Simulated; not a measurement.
# CCl4, r2SCAN: a self-consistent calculation at fixed positions

Program: an electronic-structure code (development build), plane waves with its own PAW datasets. The system is an isolated atom, molecule or cluster in a periodic box.

## Input

Lengths are in Å, energies in eV and positions fractional. Keys for the starting density, mixing and convergence are left out.

```yaml
crystal:
  lattice:
    - [15.237625, 0.0, 0.0]
    - [0.0, 15.237625, 0.0]
    - [0.0, 0.0, 15.237625]
  atoms:
    - { symbol: C, position: [0.5, 0.5, 0.5] }
    - { symbol: Cl, position: [0.618410191, 0.5, 0.5] }
    - { symbol: Cl, position: [0.5, 0.618410191, 0.5] }
    - { symbol: Cl, position: [0.381589809, 0.5, 0.5] }
    - { symbol: Cl, position: [0.5, 0.381589809, 0.5] }
kpoints:
  mp_grid: { grid: [1, 1, 1], shift: [0.0, 0.0, 0.0] }
magnetization:
  spin_polarized: false
scf:
  occupations: { method: fermi_dirac }
  lower_state_search: "off"
hamiltonian:
  pseudopotentials: { kind: paw }
  xc: r2scan
basis:
  ecutwfc: 500
```

## Result

- Free energy: -4581.4325 eV per cell, -916.2865 eV per atom (its zero depends on the PAW datasets)
- Energy extrapolated to zero smearing: -4581.4235 eV per cell
- Valence electrons: 32
- k-points at the start of the run: 1
- Spin: not polarised

Electrons near each atom are the smooth valence density's integral over a sphere (radii in Å: C 1.06, Cl 1.28). The spheres may overlap, only waves up to 11 Å⁻¹ are summed, and the values aren't ionic charges.

| Atom | Electrons |
|---|---|
| C 1 | 3.97 |
| Cl 2 | 6.36 |
| Cl 3 | 6.36 |
| Cl 4 | 6.36 |
| Cl 5 | 6.36 |

Long-wave Fourier components of the smooth valence density, as its integral over the cell times exp(-iG·r), in electrons:

| h k l | d, Å | Re | Im |
|---|---|---|---|
| 0 0 1 | 15.238 | -31.1 | 0.00 |
| 0 1 0 | 15.238 | -27.5 | 0.00 |
| 1 0 0 | 15.238 | -27.5 | 0.00 |
| 0 1 1 | 10.775 | 26.7 | 0.00 |
| 0 1 -1 | 10.775 | 26.7 | 0.00 |
| 1 0 1 | 10.775 | 26.7 | 0.00 |
| 1 0 -1 | 10.775 | 26.7 | 0.00 |
| 1 1 0 | 10.775 | 23.2 | 0.00 |
| 1 -1 0 | 10.775 | 23.2 | 0.00 |
| 1 1 1 | 8.797 | -22.6 | 0.00 |
| 1 1 -1 | 8.797 | -22.6 | 0.00 |
| 1 -1 1 | 8.797 | -22.6 | 0.00 |
| 1 -1 -1 | 8.797 | -22.6 | 0.00 |
| 0 0 2 | 7.619 | 28.6 | 0.00 |

This state isn't known to be the ground state.
